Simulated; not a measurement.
# Bi8O16, r2SCAN: a self-consistent calculation at fixed positions

Program: an electronic-structure code (development build), plane waves with its own PAW datasets. The cell is a slab in vacuum. It was generated, and needn't be a real material.

## Input

Lengths are in Å, energies in eV and positions fractional. Keys for the starting density, mixing and convergence are left out.

```yaml
crystal:
  lattice:
    - [5.139836, 0.0, 0.0]
    - [-2.615706, 6.044921, 0.0]
    - [0.0, 0.0, 27.26959882]
  atoms:
    - { symbol: Bi, position: [0.552997, 0.613946, 0.35878999] }
    - { symbol: Bi, position: [0.709076, 0.874574, 0.55340464] }
    - { symbol: Bi, position: [0.093498, 0.705469, 0.45981079] }
    - { symbol: Bi, position: [0.308443, 0.023746, 0.64977517] }
    - { symbol: Bi, position: [0.246235, 0.007134, 0.31170242] }
    - { symbol: Bi, position: [0.397019, 0.280097, 0.50941988] }
    - { symbol: Bi, position: [0.802303, 0.134439, 0.40592557] }
    - { symbol: Bi, position: [0.958894, 0.387129, 0.59837206] }
    - { symbol: O, position: [0.314219, 0.521229, 0.42586339] }
    - { symbol: O, position: [0.454109, 0.807252, 0.6258938] }
    - { symbol: O, position: [0.924267, 0.74192, 0.38702274] }
    - { symbol: O, position: [0.099303, 0.049532, 0.58550856] }
    - { symbol: O, position: [0.906309, 0.869921, 0.49040022] }
    - { symbol: O, position: [0.062351, 0.176762, 0.68829758] }
    - { symbol: O, position: [0.112662, 0.401654, 0.33418542] }
    - { symbol: O, position: [0.296965, 0.668269, 0.5262384] }
    - { symbol: O, position: [0.568762, 0.287589, 0.3605152] }
    - { symbol: O, position: [0.692335, 0.514959, 0.55974285] }
    - { symbol: O, position: [0.414486, 0.96656, 0.46256741] }
    - { symbol: O, position: [0.548812, 0.303197, 0.64730167] }
    - { symbol: O, position: [0.532309, 0.90504, 0.3549561] }
    - { symbol: O, position: [0.690154, 0.136458, 0.5529323] }
    - { symbol: O, position: [0.837961, 0.444301, 0.46587664] }
    - { symbol: O, position: [0.974183, 0.667549, 0.66241934] }
kpoints:
  mp_grid: { grid: [4, 3, 1], shift: [0.5, 0.5, 0.0] }
magnetization:
  spin_polarized: false
scf:
  occupations: { method: fermi_dirac }
  lower_state_search: "off"
hamiltonian:
  pseudopotentials: { kind: paw }
  xc: r2scan
efield:
  axis: 3
  dipole_correction: true
basis:
  ecutwfc: 500
```

## Result

- Free energy: -108351.9544 eV per cell, -4514.6648 eV per atom (its zero depends on the PAW datasets)
- Energy extrapolated to zero smearing: -108351.7415 eV per cell
- Valence electrons: 216
- k-points at the start of the run: 6
- Spin: not polarised

Electrons near each atom are the smooth valence density's integral over a sphere (radii in Å: Bi 1.40, O 0.95). The spheres may overlap, only waves up to 11 Å⁻¹ are summed, and the values aren't ionic charges.

| Atom | Electrons |
|---|---|
| Bi 1 | 13.26 |
| Bi 2 | 13.51 |
| Bi 3 | 14.18 |
| Bi 4 | 13.51 |
| Bi 5 | 12.56 |
| Bi 6 | 12.53 |
| Bi 7 | 12.61 |
| Bi 8 | 12.68 |
| O 9 | 5.67 |
| O 10 | 5.62 |
| O 11 | 5.76 |
| O 12 | 5.75 |
| O 13 | 5.88 |
| O 14 | 5.36 |
| O 15 | 5.45 |
| O 16 | 5.68 |
| O 17 | 5.63 |
| O 18 | 5.70 |
| O 19 | 5.80 |
| O 20 | 5.79 |
| O 21 | 5.84 |
| O 22 | 6.00 |
| O 23 | 5.96 |
| O 24 | 5.34 |

Long-wave Fourier components of the smooth valence density, as its integral over the cell times exp(-iG·r), in electrons:

| h k l | d, Å | Re | Im |
|---|---|---|---|
| 0 0 1 | 27.270 | -165 | -7.03 |
| 0 0 2 | 13.635 | 55.0 | 3.98 |
| 0 0 3 | 9.090 | 27.5 | 6.21 |
| 0 0 4 | 6.817 | -37.3 | -12.3 |
| 0 1 0 | 6.045 | 13.8 | 0.36 |
| 0 1 1 | 5.902 | 3.38 | 0.71 |
| 0 1 -1 | 5.902 | -14.9 | -7.60 |
| 0 1 2 | 5.526 | -19.9 | -0.16 |
| 0 1 -2 | 5.526 | 3.95 | 17.4 |
| 0 0 5 | 5.454 | 1.14 | 9.07 |
| 0 1 3 | 5.034 | 18.6 | 0.56 |
| 0 1 -3 | 5.034 | 2.12 | -19.1 |
| 1 -1 0 | 4.743 | -10.0 | -13.6 |
| 1 0 0 | 4.717 | -3.99 | -3.80 |

This state isn't known to be the ground state.
